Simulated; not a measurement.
# C2PtRb2, r2SCAN: a self-consistent calculation at fixed positions

Program: an electronic-structure code (development build), plane waves with its own PAW datasets. The cell is strained, with displaced atoms. It was generated, and needn't be a real material.

## Input

Lengths are in Å, energies in eV and positions fractional. Keys for the starting density, mixing and convergence are left out.

```yaml
crystal:
  lattice:
    - [5.176111, 0.100756, -0.02825]
    - [-2.500798, 4.661796, 0.097893]
    - [-0.027491, 0.094127, 5.265389]
  atoms:
    - { symbol: C, position: [0.001692, 0.9969, 0.375475] }
    - { symbol: C, position: [0.99871, 0.998357, 0.615227] }
    - { symbol: Pt, position: [0.996809, 0.002576, 0.002526] }
    - { symbol: Rb, position: [0.3361, 0.66179, 0.285218] }
    - { symbol: Rb, position: [0.662734, 0.323961, 0.725924] }
kpoints:
  mp_grid: { grid: [4, 4, 4], shift: [0.0, 0.5, 0.0] }
magnetization:
  spin_polarized: false
scf:
  occupations: { method: fermi_dirac }
  lower_state_search: "off"
hamiltonian:
  pseudopotentials: { kind: paw }
  xc: r2scan
basis:
  ecutwfc: 500
```

## Result

- Free energy: -19596.8118 eV per cell, -3919.3624 eV per atom (its zero depends on the PAW datasets)
- Energy extrapolated to zero smearing: -19596.8116 eV per cell
- Valence electrons: 44
- k-points at the start of the run: 32
- Spin: not polarised

Electrons near each atom are the smooth valence density's integral over a sphere (radii in Å: C 1.06, Pt 1.40, Rb 1.40). The spheres may overlap, only waves up to 11 Å⁻¹ are summed, and the values aren't ionic charges.

| Atom | Electrons |
|---|---|
| C 1 | 4.36 |
| C 2 | 4.30 |
| Pt 3 | 17.28 |
| Rb 4 | 7.48 |
| Rb 5 | 7.48 |

Long-wave Fourier components of the smooth valence density, as the integral over the cell of the density times exp(-iG·r), in electrons:

| h k l | d, Å | Re | Im |
|---|---|---|---|
| 0 0 1 | 5.263 | 7.83 | -0.30 |
| 0 1 0 | 4.707 | 15.2 | -0.41 |
| 1 0 0 | 4.609 | 14.7 | 0.26 |
| 1 -1 0 | 4.462 | 14.8 | 0.66 |
| 0 1 1 | 3.573 | 18.2 | -0.49 |
| 1 0 1 | 3.480 | 0.95 | 0.17 |
| 1 0 -1 | 3.455 | 17.6 | 0.92 |
| 1 -1 -1 | 3.450 | 0.83 | 0.86 |
| 0 1 -1 | 3.447 | 0.78 | -0.55 |
| 1 -1 1 | 3.359 | 17.1 | -0.49 |
| 1 1 0 | 2.730 | 21.2 | 0.45 |
| 1 -2 0 | 2.639 | 20.2 | -0.21 |
| 0 0 2 | 2.631 | 3.52 | 0.13 |
| 2 -1 0 | 2.587 | 19.7 | 0.21 |

This state isn't known to be the ground state.
